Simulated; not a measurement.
# Hf4C4, PBE: a self-consistent calculation at fixed positions

Program: an electronic-structure code (development build), plane waves with its own PAW datasets. The cell is strained, with displaced atoms. It was generated, and needn't be a real material.

## Input

Lengths are in Å, energies in eV and positions fractional. Keys for the starting density, mixing and convergence are left out.

```yaml
crystal:
  lattice:
    - [-2.270915, 2.298156, 4.523627]
    - [2.215426, -2.22799, 4.4608]
    - [2.236165, 2.256068, 0.003669]
  atoms:
    - { symbol: Hf, position: [0.020255, 0.988802, 0.986539] }
    - { symbol: Hf, position: [0.991316, 0.525112, 0.483706] }
    - { symbol: Hf, position: [0.509902, 0.980046, 0.47701] }
    - { symbol: Hf, position: [0.512576, 0.483, 0.013346] }
    - { symbol: C, position: [0.23895, 0.236596, 0.987224] }
    - { symbol: C, position: [0.249006, 0.757513, 0.52617] }
    - { symbol: C, position: [0.756235, 0.253001, 0.494048] }
    - { symbol: C, position: [0.755768, 0.743309, 0.018995] }
kpoints:
  mp_grid: { grid: [4, 4, 6], shift: [0.0, 0.0, 0.5] }
magnetization:
  spin_polarized: false
scf:
  occupations: { method: fermi_dirac }
  lower_state_search: "off"
hamiltonian:
  pseudopotentials: { kind: paw }
  xc: pbe
basis:
  ecutwfc: 420
```

## Result

- Free energy: -63894.7051 eV per cell, -7986.8381 eV per atom (its zero depends on the PAW datasets)
- Energy extrapolated to zero smearing: -63894.6912 eV per cell
- Valence electrons: 120
- k-points at the start of the run: 48
- Spin: not polarised

Electrons near each atom are the smooth valence density's integral over a sphere (radii in Å: Hf 1.40, C 1.06). The spheres may overlap, only waves up to 11 Å⁻¹ are summed, and the values aren't ionic charges.

| Atom | Electrons |
|---|---|
| Hf 1 | 24.73 |
| Hf 2 | 24.65 |
| Hf 3 | 24.59 |
| Hf 4 | 24.52 |
| C 5 | 3.98 |
| C 6 | 4.13 |
| C 7 | 4.01 |
| C 8 | 4.18 |

Long-wave Fourier components of the smooth valence density, as its integral over the cell times exp(-iG·r), in electrons:

| h k l | d, Å | Re | Im |
|---|---|---|---|
| 1 0 0 | 5.246 | 0.44 | 1.54 |
| 0 1 0 | 5.149 | 0.43 | 5.48 |
| 1 1 0 | 4.492 | 0.14 | -0.62 |
| 1 -1 0 | 3.186 | 0.06 | -7.73 |
| 0 0 1 | 3.176 | 0.17 | -4.23 |
| 2 1 0 | 2.731 | -0.66 | -1.47 |
| 1 0 1 | 2.728 | 1.44 | 0.76 |
| 0 1 -1 | 2.711 | -0.19 | -7.21 |
| 1 0 -1 | 2.707 | -1.46 | -6.05 |
| 0 1 1 | 2.696 | 0.42 | -3.00 |
| 1 2 0 | 2.690 | -0.48 | -9.25 |
| 2 0 0 | 2.623 | 54.0 | -6.74 |
| 1 1 1 | 2.596 | 54.3 | 3.02 |
| 1 1 -1 | 2.591 | 53.9 | -5.44 |

This state isn't known to be the ground state.
